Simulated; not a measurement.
# Pd8Co8O16Au, a composed functional: a self-consistent calculation at fixed positions

Program: an electronic-structure code (development build), plane waves with its own PAW datasets. The cell is a crystal's, with a point defect. It was generated, and needn't be a real material.

## Input

Lengths are in Å, energies in eV and positions fractional. Keys for the starting density, mixing and convergence are left out.

```yaml
crystal:
  lattice:
    - [4.449867, 2.586635, 0.009761]
    - [-5.980474, 10.428498, -0.060262]
    - [0.031919, -1.756098, 6.320454]
  atoms:
    - { symbol: Pd, position: [0.954971, 0.994244, 0.996742] }
    - { symbol: Pd, position: [0.984495, 0.249556, 0.966143] }
    - { symbol: Pd, position: [0.048494, 0.504469, 0.010928] }
    - { symbol: Pd, position: [0.956586, 0.747156, 0.999393] }
    - { symbol: Pd, position: [0.527416, 0.638656, 0.007331] }
    - { symbol: Pd, position: [0.520719, 0.878424, 0.983944] }
    - { symbol: Pd, position: [0.49505, 0.127624, 0.967007] }
    - { symbol: Pd, position: [0.509689, 0.366561, 0.979864] }
    - { symbol: Co, position: [0.243235, 0.440451, 0.496945] }
    - { symbol: Co, position: [0.25636, 0.683514, 0.490528] }
    - { symbol: Co, position: [0.237148, 0.928829, 0.519524] }
    - { symbol: Co, position: [0.238518, 0.172781, 0.486504] }
    - { symbol: Co, position: [0.800104, 0.812461, 0.505194] }
    - { symbol: Co, position: [0.754701, 0.085807, 0.48066] }
    - { symbol: Co, position: [0.772655, 0.310975, 0.450191] }
    - { symbol: Co, position: [0.718475, 0.556402, 0.498217] }
    - { symbol: O, position: [0.049084, 0.294245, 0.346955] }
    - { symbol: O, position: [0.050677, 0.537925, 0.324668] }
    - { symbol: O, position: [0.082283, 0.797117, 0.354681] }
    - { symbol: O, position: [0.063733, 0.032352, 0.353889] }
    - { symbol: O, position: [0.564702, 0.649164, 0.351894] }
    - { symbol: O, position: [0.566191, 0.920972, 0.34868] }
    - { symbol: O, position: [0.589958, 0.180791, 0.331124] }
    - { symbol: O, position: [0.508256, 0.415326, 0.334121] }
    - { symbol: O, position: [0.426111, 0.582778, 0.670322] }
    - { symbol: O, position: [0.44588, 0.843981, 0.654658] }
    - { symbol: O, position: [0.438859, 0.08656, 0.658654] }
    - { symbol: O, position: [0.475892, 0.330473, 0.697182] }
    - { symbol: O, position: [0.937199, 0.949674, 0.673277] }
    - { symbol: O, position: [0.917981, 0.203011, 0.646824] }
    - { symbol: O, position: [0.95783, 0.469465, 0.650124] }
    - { symbol: O, position: [0.924826, 0.713425, 0.674278] }
    - { symbol: Au, position: [0.105519, 0.849319, 0.73221] }
kpoints:
  mp_grid: { grid: [4, 2, 3], shift: [0.0, 0.0, 0.5] }
magnetization:
  spin_polarized: false
scf:
  occupations: { method: gaussian, width: 0.0275 }
  lower_state_search: "off"
hamiltonian:
  pseudopotentials: { kind: paw }
  xc:
    exchange: { pbe: { weight: 1.0, kappa: 1.178, mu: 0.2222 } }
    correlation: { pbe: { weight: 1.0, beta: 0.0582 } }
basis:
  ecutwfc: 420
```

## Result

- Free energy: -119158.5326 eV per cell, -3610.8646 eV per atom (its zero depends on the PAW datasets)
- Energy extrapolated to zero smearing: -119158.5269 eV per cell
- Valence electrons: 395
- k-points at the start of the run: 14
- Spin: not polarised

Electrons near each atom are the smooth valence density's integral over a sphere (radii in Å: Pd 1.40, Co 1.39, O 0.95, Au 1.40). The spheres may overlap, only waves up to 11 Å⁻¹ are summed, and the values aren't ionic charges.

| Atom | Electrons |
|---|---|
| Pd 1 | 17.43 |
| Pd 2 | 17.09 |
| Pd 3 | 17.12 |
| Pd 4 | 17.32 |
| Pd 5 | 17.11 |
| Pd 6 | 17.31 |
| Pd 7 | 17.22 |
| Pd 8 | 17.50 |
| Co 9 | 17.48 |
| Co 10 | 17.20 |
| Co 11 | 18.56 |
| Co 12 | 16.99 |
| Co 13 | 18.44 |
| Co 14 | 17.73 |
| Co 15 | 17.85 |
| Co 16 | 17.42 |
| O 17 | 5.73 |
| O 18 | 5.59 |
| O 19 | 5.73 |
| O 20 | 5.64 |
| O 21 | 5.66 |
| O 22 | 5.51 |
| O 23 | 5.67 |
| O 24 | 5.63 |
| O 25 | 5.61 |
| O 26 | 5.84 |
| O 27 | 5.64 |
| O 28 | 5.62 |
| O 29 | 6.26 |
| O 30 | 5.71 |
| O 31 | 5.62 |
| O 32 | 5.83 |
| Au 33 | 20.95 |

Long-wave Fourier components of the smooth valence density, as its integral over the cell times exp(-iG·r), in electrons:

| h k l | d, Å | Re | Im |
|---|---|---|---|
| 0 1 0 | 11.668 | 11.3 | 14.4 |
| 0 0 1 | 6.314 | -44.8 | 19.7 |
| 0 1 -1 | 6.215 | 14.6 | -17.4 |
| 0 2 0 | 5.834 | -8.96 | 12.8 |
| 1 0 0 | 5.103 | 16.8 | 0.50 |
| 0 1 1 | 5.066 | -14.9 | 16.2 |
| 0 2 -1 | 4.915 | 13.4 | 7.89 |
| 1 -1 0 | 4.720 | 2.92 | -10.0 |
| 1 1 0 | 4.631 | 19.3 | 13.7 |
| 1 0 -1 | 4.250 | -21.5 | 4.87 |
| 1 1 -1 | 4.187 | -13.3 | 1.59 |
| 1 -2 0 | 3.891 | -15.2 | -26.8 |
| 0 3 0 | 3.889 | -21.7 | 9.22 |
| 0 2 1 | 3.848 | -18.1 | -3.20 |

This state isn't known to be the ground state.
